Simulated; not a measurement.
# Sr2CrN2, a composed functional: a self-consistent calculation at fixed positions

Program: an electronic-structure code (development build), plane waves with its own PAW datasets. The cell is a known structure type with other elements put in, at an estimated volume. It was generated, and needn't be a real material.

## Input

Lengths are in Å, energies in eV and positions fractional. Keys for the starting density, mixing and convergence are left out.

```yaml
crystal:
  lattice:
    - [0.0, 3.77372089, 0.0]
    - [3.77372089, 0.0, 0.0]
    - [1.88686094, 1.88686094, -6.32818441]
  atoms:
    - { symbol: Sr, position: [0.3409, 0.3409, 0.3182] }
    - { symbol: Sr, position: [0.6591, 0.6591, 0.6818] }
    - { symbol: Cr, position: [0.0, 0.0, 0.0] }
    - { symbol: "N", position: [0.1449, 0.1449, 0.7102] }
    - { symbol: "N", position: [0.8551, 0.8551, 0.2898] }
kpoints:
  mp_grid: { grid: [5, 5, 3], shift: [0.5, 0.5, 0.0] }
magnetization:
  spin_polarized: false
scf:
  occupations: { method: fermi_dirac }
  lower_state_search: "off"
hamiltonian:
  pseudopotentials: { kind: paw }
  xc: { exchange: { slater: 0.66, rpw86: 0.34 }, correlation: vwn5 }
basis:
  ecutwfc: 420
```

## Result

- Free energy: -11135.3631 eV per cell, -2227.0726 eV per atom (its zero depends on the PAW datasets)
- Energy extrapolated to zero smearing: -11135.2791 eV per cell
- Valence electrons: 44
- k-points at the start of the run: 24
- Spin: not polarised

Electrons near each atom are the smooth valence density's integral over a sphere (radii in Å: Sr 1.40, Cr 1.40, N 1.02). The spheres may overlap, only waves up to 11 Å⁻¹ are summed, and the values aren't ionic charges.

| Atom | Electrons |
|---|---|
| Sr 1 | 8.18 |
| Sr 2 | 8.18 |
| Cr 3 | 13.89 |
| N 4 | 4.85 |
| N 5 | 4.85 |

Long-wave Fourier components of the smooth valence density, as its integral over the cell times exp(-iG·r), in electrons:

| h k l | d, Å | Re | Im |
|---|---|---|---|
| 0 0 1 | 6.328 | 3.61 | 0.00 |
| 0 1 0 | 3.616 | 9.14 | 0.00 |
| 1 0 0 | 3.616 | 9.14 | 0.00 |
| 0 1 1 | 3.616 | 9.14 | 0.00 |
| 1 0 1 | 3.616 | 9.14 | 0.00 |
| 0 0 2 | 3.164 | -3.32 | 0.00 |
| 0 1 2 | 2.813 | 11.4 | 0.00 |
| 0 1 -1 | 2.813 | 11.4 | 0.00 |
| 1 0 2 | 2.813 | 11.4 | 0.00 |
| 1 0 -1 | 2.813 | 11.4 | 0.00 |
| 1 1 1 | 2.668 | 22.9 | 0.00 |
| 1 -1 0 | 2.668 | 22.9 | 0.00 |
| 1 1 0 | 2.459 | 3.52 | 0.00 |
| 1 1 2 | 2.459 | 3.52 | 0.00 |

This state isn't known to be the ground state.
